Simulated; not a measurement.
# O2Hg, PBE with spin-orbit coupling: a self-consistent calculation at fixed positions

Program: an electronic-structure code (development build), plane waves with its own PAW datasets. The cell is a crystal's, with a point defect. It was generated, and needn't be a real material.

## Input

Lengths are in Å, energies in eV and positions fractional. Keys for the starting density, mixing and convergence are left out.

```yaml
crystal:
  lattice:
    - [-2.375348, -0.033828, 2.331705]
    - [2.360224, -0.029397, 2.31658]
    - [0.004431, 4.871522, -0.063225]
  atoms:
    - { symbol: O, position: [0.996075, 0.004113, 0.497518] }
    - { symbol: O, position: [0.492033, 0.495603, 0.992396] }
    - { symbol: Hg, position: [0.01017, 0.989446, 0.996572] }
kpoints:
  mp_grid: { grid: [5, 5, 4], shift: [0.0, 0.5, 0.5] }
magnetization:
  noncollinear: true
  spin_orbit: true
scf:
  occupations: { method: fermi_dirac }
hamiltonian:
  pseudopotentials: { kind: paw_fr }
  xc: pbe
basis:
  ecutwfc: 420
```

## Result

- Free energy: -14981.4228 eV per cell, -4993.8076 eV per atom (its zero depends on the PAW datasets)
- Energy extrapolated to zero smearing: -14981.3268 eV per cell
- Valence electrons: 32
- k-points at the start of the run: 50
- Spin: spinor wavefunctions, with every site's spin moment under 0.01 μB

Electrons near each atom are the smooth valence density's integral over a sphere (radii in Å: O 0.95, Hg 1.40). The spheres may overlap, only waves up to 11 Å⁻¹ are summed, and the values aren't ionic charges.

| Atom | Electrons |
|---|---|
| O 1 | 5.20 |
| O 2 | 5.41 |
| Hg 3 | 18.32 |

Long-wave Fourier components of the smooth valence density, as its integral over the cell times exp(-iG·r), in electrons:

| h k l | d, Å | Re | Im |
|---|---|---|---|
| 0 0 1 | 4.870 | 16.2 | 0.52 |
| 1 0 0 | 3.328 | 13.2 | -0.97 |
| 0 1 0 | 3.306 | 13.1 | 0.63 |
| 1 0 -1 | 2.774 | 3.37 | -1.03 |
| 0 1 -1 | 2.758 | 3.37 | 0.77 |
| 1 0 1 | 2.722 | 3.35 | -1.04 |
| 0 1 1 | 2.713 | 3.28 | 0.73 |
| 0 0 2 | 2.435 | 17.4 | 0.90 |
| 1 -1 0 | 2.368 | 16.9 | -1.02 |
| 1 1 0 | 2.324 | 16.6 | 0.29 |
| 1 -1 -1 | 2.131 | 8.59 | -1.49 |
| 1 -1 1 | 2.128 | 8.61 | -0.91 |
| 1 1 -1 | 2.119 | 8.63 | -0.02 |
| 1 1 1 | 2.076 | 8.34 | 0.54 |

A later search on this cell and these settings reached a state 135 meV per atom lower, so the state above isn't the ground state.
